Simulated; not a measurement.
# ISr2N, r2SCAN: a self-consistent calculation at fixed positions

Program: an electronic-structure code (development build), plane waves with its own PAW datasets. The cell matches entry 2215222 of the Crystallography Open Database, at 1.021 times its volume per atom.

## Input

Lengths are in Å, energies in eV and positions fractional. Keys for the starting density, mixing and convergence are left out.

```yaml
crystal:
  lattice:
    - [4.033213, 0.0, 0.0]
    - [-2.016606, 3.49287, 0.0]
    - [0.0, -2.328576, 7.739329]
  atoms:
    - { symbol: I, position: [0.0, 0.0, 0.0] }
    - { symbol: Sr, position: [0.22397, 0.44794, 0.67191] }
    - { symbol: Sr, position: [0.77603, 0.55206, 0.32809] }
    - { symbol: "N", position: [0.5, 0.0, 0.5] }
kpoints:
  mp_grid: { grid: [5, 5, 3], shift: [0.0, 0.5, 0.5] }
magnetization:
  spin_polarized: false
scf:
  occupations: { method: fermi_dirac }
  lower_state_search: "off"
hamiltonian:
  pseudopotentials: { kind: paw }
  xc: r2scan
basis:
  ecutwfc: 500
```

## Result

- Free energy: -15028.2820 eV per cell, -3757.0705 eV per atom (its zero depends on the PAW datasets)
- Energy extrapolated to zero smearing: -15028.2820 eV per cell
- Valence electrons: 42
- k-points at the start of the run: 24
- Spin: not polarised

Electrons near each atom are the smooth valence density's integral over a sphere (radii in Å: I 1.40, Sr 1.40, N 1.02). The spheres may overlap, only waves up to 11 Å⁻¹ are summed, and the values aren't ionic charges.

| Atom | Electrons |
|---|---|
| I 1 | 15.20 |
| Sr 2 | 8.09 |
| Sr 3 | 8.09 |
| N 4 | 4.66 |

Long-wave Fourier components of the smooth valence density, as its integral over the cell times exp(-iG·r), in electrons:

| h k l | d, Å | Re | Im |
|---|---|---|---|
| 0 0 1 | 7.739 | 2.48 | 0.00 |
| 0 0 2 | 3.870 | 9.97 | 0.00 |
| 0 1 -1 | 3.454 | 9.04 | 0.00 |
| 1 -1 0 | 3.454 | 9.04 | 0.00 |
| 1 0 0 | 3.454 | 9.04 | 0.00 |
| 0 1 0 | 3.345 | 5.08 | 0.00 |
| 1 -1 1 | 3.345 | 5.08 | 0.00 |
| 1 0 -1 | 3.345 | 5.08 | 0.00 |
| 1 -1 -1 | 2.993 | 21.1 | 0.00 |
| 0 1 -2 | 2.993 | 21.1 | 0.00 |
| 1 0 1 | 2.993 | 21.1 | 0.00 |
| 0 1 1 | 2.791 | 12.4 | 0.00 |
| 1 -1 2 | 2.791 | 12.4 | 0.00 |
| 1 0 -2 | 2.791 | 12.4 | 0.00 |

This state isn't known to be the ground state.
